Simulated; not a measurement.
# Nb4B8Co4, PBEsol: a self-consistent calculation at fixed positions

Program: an electronic-structure code (development build), plane waves with its own PAW datasets. The cell is a slab in vacuum. It was generated, and needn't be a real material.

## Input

Lengths are in Å, energies in eV and positions fractional. Keys for the starting density, mixing and convergence are left out.

```yaml
crystal:
  lattice:
    - [8.478444, 0.0, 0.0]
    - [-0.097775, -3.118676, 0.0]
    - [0.0, 0.0, 22.88560996]
  atoms:
    - { symbol: Nb, position: [0.109185, 0.260242, 0.61536758], spin: 1.0 }
    - { symbol: Nb, position: [0.62793, 0.716208, 0.41652646], spin: -1.0 }
    - { symbol: Nb, position: [0.369673, 0.251101, 0.47748138], spin: 1.0 }
    - { symbol: Nb, position: [0.865868, 0.802868, 0.53759971], spin: -1.0 }
    - { symbol: B, position: [0.774171, 0.333141, 0.62858757] }
    - { symbol: B, position: [0.312041, 0.755261, 0.40217208] }
    - { symbol: B, position: [0.67675, 0.20365, 0.48883965] }
    - { symbol: B, position: [0.194177, 0.793413, 0.53100439] }
    - { symbol: B, position: [0.404706, 0.193571, 0.37141243] }
    - { symbol: B, position: [0.897314, 0.807424, 0.38197469] }
    - { symbol: B, position: [0.045663, 0.232547, 0.50415236] }
    - { symbol: B, position: [0.562874, 0.764747, 0.51530584] }
    - { symbol: Co, position: [0.597792, 0.213671, 0.58271124], spin: 3.0 }
    - { symbol: Co, position: [0.119922, 0.699005, 0.44386983], spin: -3.0 }
    - { symbol: Co, position: [0.86713, 0.249077, 0.45066806], spin: 3.0 }
    - { symbol: Co, position: [0.372595, 0.71734, 0.58230544], spin: -3.0 }
kpoints:
  mp_grid: { grid: [2, 6, 1], shift: [0.5, 0.0, 0.0] }
magnetization:
  spin_polarized: true
scf:
  occupations: { method: fermi_dirac }
hamiltonian:
  pseudopotentials: { kind: paw }
  xc: pbesol
efield:
  axis: 3
  dipole_correction: true
basis:
  ecutwfc: 420
```

## Result

- Free energy: -39566.6835 eV per cell, -2472.9177 eV per atom (its zero depends on the PAW datasets)
- Energy extrapolated to zero smearing: -39566.4624 eV per cell
- Valence electrons: 144
- k-points at the start of the run: 6
- Spin: collinear
- Total spin moment of the cell: about -1.9 μB

Electrons near each atom are the smooth valence density's integral over a sphere (radii in Å: Nb 1.40, B 1.15, Co 1.39). The spheres may overlap, only waves up to 11 Å⁻¹ are summed, and the values aren't ionic charges. The spin moments are the program's own, from other spheres that don't overlap.

| Atom | Electrons | Spin moment, μB |
|---|---|---|
| Nb 1 | 11.09 | 0.17 |
| Nb 2 | 11.46 | 0.01 |
| Nb 3 | 11.55 | -0.04 |
| Nb 4 | 11.53 | -0.03 |
| B 5 | 2.45 | 0.04 |
| B 6 | 3.08 | 0.00 |
| B 7 | 3.42 | 0.00 |
| B 8 | 2.97 | 0.01 |
| B 9 | 2.60 | 0.00 |
| B 10 | 2.32 | 0.00 |
| B 11 | 3.14 | 0.00 |
| B 12 | 3.13 | 0.00 |
| Co 13 | 17.06 | -0.63 |
| Co 14 | 17.19 | -0.21 |
| Co 15 | 17.69 | -0.07 |
| Co 16 | 16.84 | -1.11 |

Long-wave Fourier components of the smooth valence density, as the integral over the cell of the density times exp(-iG·r), in electrons:

| h k l | d, Å | Re | Im |
|---|---|---|---|
| 0 0 1 | 22.886 | -128 | 6.03 |
| 0 0 2 | 11.443 | 85.5 | -7.76 |
| 1 0 0 | 8.474 | -2.08 | 0.33 |
| 1 0 1 | 7.947 | 5.09 | -6.47 |
| 1 0 -1 | 7.947 | -2.77 | 4.56 |
| 0 0 3 | 7.628 | -34.5 | 3.25 |
| 1 0 2 | 6.810 | -4.44 | 14.4 |
| 1 0 -2 | 6.810 | 7.56 | -9.61 |
| 0 0 4 | 5.721 | -8.08 | 6.24 |
| 1 0 3 | 5.670 | -0.65 | -22.4 |
| 1 0 -3 | 5.670 | -10.8 | 15.0 |
| 1 0 4 | 4.742 | 9.01 | 26.6 |
| 1 0 -4 | 4.742 | 11.6 | -19.2 |
| 0 0 5 | 4.577 | 32.9 | -17.2 |

This state isn't known to be the ground state.
